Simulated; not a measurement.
# Cl6B2, a composed functional: a self-consistent calculation at fixed positions

Program: an electronic-structure code (development build), plane waves with its own PAW datasets. The cell is a known structure type with other elements put in, at an estimated volume. It was generated, and needn't be a real material.

## Input

Lengths are in Å, energies in eV and positions fractional. Keys for the starting density, mixing and convergence are left out.

```yaml
crystal:
  lattice:
    - [3.007825, 5.18718, 0.0]
    - [3.007825, -5.18718, 0.0]
    - [2.159021, 0.0, -6.457136]
  atoms:
    - { symbol: Cl, position: [0.7416, 0.7416, 0.7428] }
    - { symbol: Cl, position: [0.2584, 0.2584, 0.2572] }
    - { symbol: Cl, position: [0.42083, 0.10837, 0.7701] }
    - { symbol: Cl, position: [0.89163, 0.57917, 0.2299] }
    - { symbol: Cl, position: [0.57917, 0.89163, 0.2299] }
    - { symbol: Cl, position: [0.10837, 0.42083, 0.7701] }
    - { symbol: B, position: [0.4523, 0.4523, 0.6622] }
    - { symbol: B, position: [0.5477, 0.5477, 0.3378] }
kpoints:
  mp_grid: { grid: [4, 4, 3], shift: [0.5, 0.5, 0.0] }
magnetization:
  spin_polarized: false
scf:
  occupations: { method: gaussian, width: 0.2052 }
  lower_state_search: "off"
hamiltonian:
  pseudopotentials: { kind: paw }
  xc: { exchange: rpbe, correlation: lda }
basis:
  ecutwfc: 420
```

## Result

- Free energy: -6934.4146 eV per cell, -866.8018 eV per atom (its zero depends on the PAW datasets)
- Energy extrapolated to zero smearing: -6934.3750 eV per cell
- Valence electrons: 48
- k-points at the start of the run: 16
- Spin: not polarised

Electrons near each atom are the smooth valence density's integral over a sphere (radii in Å: Cl 1.28, B 1.15). The spheres may overlap, only waves up to 11 Å⁻¹ are summed, and the values aren't ionic charges.

| Atom | Electrons |
|---|---|
| Cl 1 | 6.16 |
| Cl 2 | 6.16 |
| Cl 3 | 6.17 |
| Cl 4 | 6.17 |
| Cl 5 | 6.17 |
| Cl 6 | 6.17 |
| B 7 | 2.63 |
| B 8 | 2.63 |

Long-wave Fourier components of the smooth valence density, as its integral over the cell times exp(-iG·r), in electrons:

| h k l | d, Å | Re | Im |
|---|---|---|---|
| 0 0 1 | 6.457 | -0.05 | 0.00 |
| 1 -1 0 | 5.187 | 6.78 | 0.00 |
| 0 1 0 | 4.999 | -5.56 | 0.00 |
| 1 0 0 | 4.999 | -5.56 | 0.00 |
| 0 1 1 | 4.623 | 3.79 | 0.00 |
| 1 0 1 | 4.623 | 3.79 | 0.00 |
| 1 -1 1 | 4.044 | -3.01 | 0.00 |
| 1 -1 -1 | 4.044 | -3.01 | 0.00 |
| 0 1 -1 | 3.509 | -0.31 | 0.00 |
| 1 0 -1 | 3.509 | -0.31 | 0.00 |
| 0 0 2 | 3.229 | -23.7 | 0.00 |
| 0 1 2 | 3.139 | 4.38 | 0.00 |
| 1 0 2 | 3.139 | 4.38 | 0.00 |
| 1 1 1 | 2.982 | -5.29 | 0.00 |

This state isn't known to be the ground state.
